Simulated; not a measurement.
# C2S4, a composed functional: a self-consistent calculation at fixed positions

Program: an electronic-structure code (development build), plane waves with its own PAW datasets. The cell is disordered. It was generated, and needn't be a real material.

## Input

Lengths are in Å, energies in eV and positions fractional. Keys for the starting density, mixing and convergence are left out.

```yaml
crystal:
  lattice:
    - [6.301656, 0.16866, 0.044955]
    - [0.358615, 5.224786, -1.018018]
    - [-0.150746, -0.468097, 5.575833]
  atoms:
    - { symbol: C, position: [0.760303, 0.904698, 0.233459] }
    - { symbol: C, position: [0.429513, 0.282891, 0.215178] }
    - { symbol: S, position: [0.961886, 0.419371, 0.353245] }
    - { symbol: S, position: [0.546831, 0.541215, 0.819112] }
    - { symbol: S, position: [0.844551, 0.997809, 0.759532] }
    - { symbol: S, position: [0.330856, 0.000293, 0.59603] }
kpoints:
  mp_grid: { grid: [3, 4, 4], shift: [0.5, 0.0, 0.0] }
magnetization:
  spin_polarized: false
scf:
  occupations: { method: gaussian, width: 0.0147 }
  lower_state_search: "off"
hamiltonian:
  pseudopotentials: { kind: paw }
  xc: { exchange: r2scan, correlation: pbesol }
basis:
  ecutwfc: 500
```

## Result

- Free energy: -4116.1763 eV per cell, -686.0294 eV per atom (its zero depends on the PAW datasets)
- Energy extrapolated to zero smearing: -4116.1762 eV per cell
- Valence electrons: 32
- k-points at the start of the run: 26
- Spin: not polarised

Electrons near each atom are the smooth valence density's integral over a sphere (radii in Å: C 1.06, S 1.32). The spheres may overlap, only waves up to 11 Å⁻¹ are summed, and the values aren't ionic charges.

| Atom | Electrons |
|---|---|
| C 1 | 2.75 |
| C 2 | 2.73 |
| S 3 | 4.71 |
| S 4 | 4.69 |
| S 5 | 4.69 |
| S 6 | 4.69 |

Long-wave Fourier components of the smooth valence density, as its integral over the cell times exp(-iG·r), in electrons:

| h k l | d, Å | Re | Im |
|---|---|---|---|
| 1 0 0 | 6.277 | -2.34 | 4.26 |
| 0 0 1 | 5.384 | -3.28 | 1.37 |
| 0 1 0 | 5.111 | 2.52 | -2.23 |
| 0 1 -1 | 4.346 | 1.12 | -2.47 |
| 1 1 0 | 4.149 | -1.39 | 0.30 |
| 1 0 1 | 4.093 | -2.49 | -0.06 |
| 1 0 -1 | 4.080 | -2.62 | 5.59 |
| 1 -1 0 | 3.800 | 3.41 | 0.62 |
| 1 1 -1 | 3.703 | 0.73 | -3.29 |
| 1 -1 1 | 3.456 | 4.69 | 4.87 |
| 0 1 1 | 3.286 | -4.41 | 3.37 |
| 2 0 0 | 3.139 | 1.33 | 6.37 |
| 1 1 1 | 2.985 | 5.41 | 8.32 |
| 1 -1 -1 | 2.842 | 3.69 | -1.04 |

This state isn't known to be the ground state.
